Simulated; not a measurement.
# Sb2, PBE: a self-consistent calculation at fixed positions

Program: an electronic-structure code (development build), plane waves with its own PAW datasets. The system is an isolated atom, molecule or cluster in a periodic box.

## Input

Lengths are in Å, energies in eV and positions fractional. Keys for the starting density, mixing and convergence are left out.

```yaml
crystal:
  lattice:
    - [8.260116, 0.0, 0.0]
    - [0.0, 10.469649, 0.0]
    - [0.0, 0.0, 8.60517]
  atoms:
    - { symbol: Sb, position: [0.421731, 0.290158, 0.16671] }
    - { symbol: Sb, position: [0.591811, 0.368466, 0.81983] }
kpoints:
  mp_grid: { grid: [1, 1, 1], shift: [0.0, 0.0, 0.0] }
magnetization:
  spin_polarized: false
scf:
  occupations: { method: fermi_dirac }
  lower_state_search: "off"
hamiltonian:
  pseudopotentials: { kind: paw }
  xc: pbe
basis:
  ecutwfc: 420
```

## Result

- Free energy: -12964.3252 eV per cell, -6482.1626 eV per atom (its zero depends on the PAW datasets)
- Energy extrapolated to zero smearing: -12964.2670 eV per cell
- Valence electrons: 30
- k-points at the start of the run: 1
- Spin: not polarised

Electrons near each atom are the smooth valence density's integral over a sphere (radii in Å: Sb 1.40). The spheres may overlap, only waves up to 11 Å⁻¹ are summed, and the values aren't ionic charges.

| Atom | Electrons |
|---|---|
| Sb 1 | 12.76 |
| Sb 2 | 12.76 |

Long-wave Fourier components of the smooth valence density, as its integral over the cell times exp(-iG·r), in electrons:

| h k l | d, Å | Re | Im |
|---|---|---|---|
| 0 1 0 | 10.470 | -13.1 | -24.1 |
| 0 0 1 | 8.605 | 12.9 | 0.55 |
| 1 0 0 | 8.260 | -23.6 | 1.01 |
| 0 1 1 | 6.648 | -7.69 | -15.7 |
| 0 1 -1 | 6.648 | -3.23 | -5.38 |
| 1 1 0 | 6.485 | 9.57 | 15.9 |
| 1 -1 0 | 6.485 | 11.0 | -22.4 |
| 1 0 1 | 5.959 | -21.6 | 0.01 |
| 1 0 -1 | 5.959 | 1.11 | -0.09 |
| 0 2 0 | 5.235 | -11.6 | 18.0 |
| 1 1 1 | 5.179 | 11.0 | 20.2 |
| 1 1 -1 | 5.179 | -3.80 | -5.76 |
| 1 -1 1 | 5.179 | 8.07 | -14.8 |
| 1 -1 -1 | 5.179 | 1.92 | -4.37 |

This state isn't known to be the ground state.
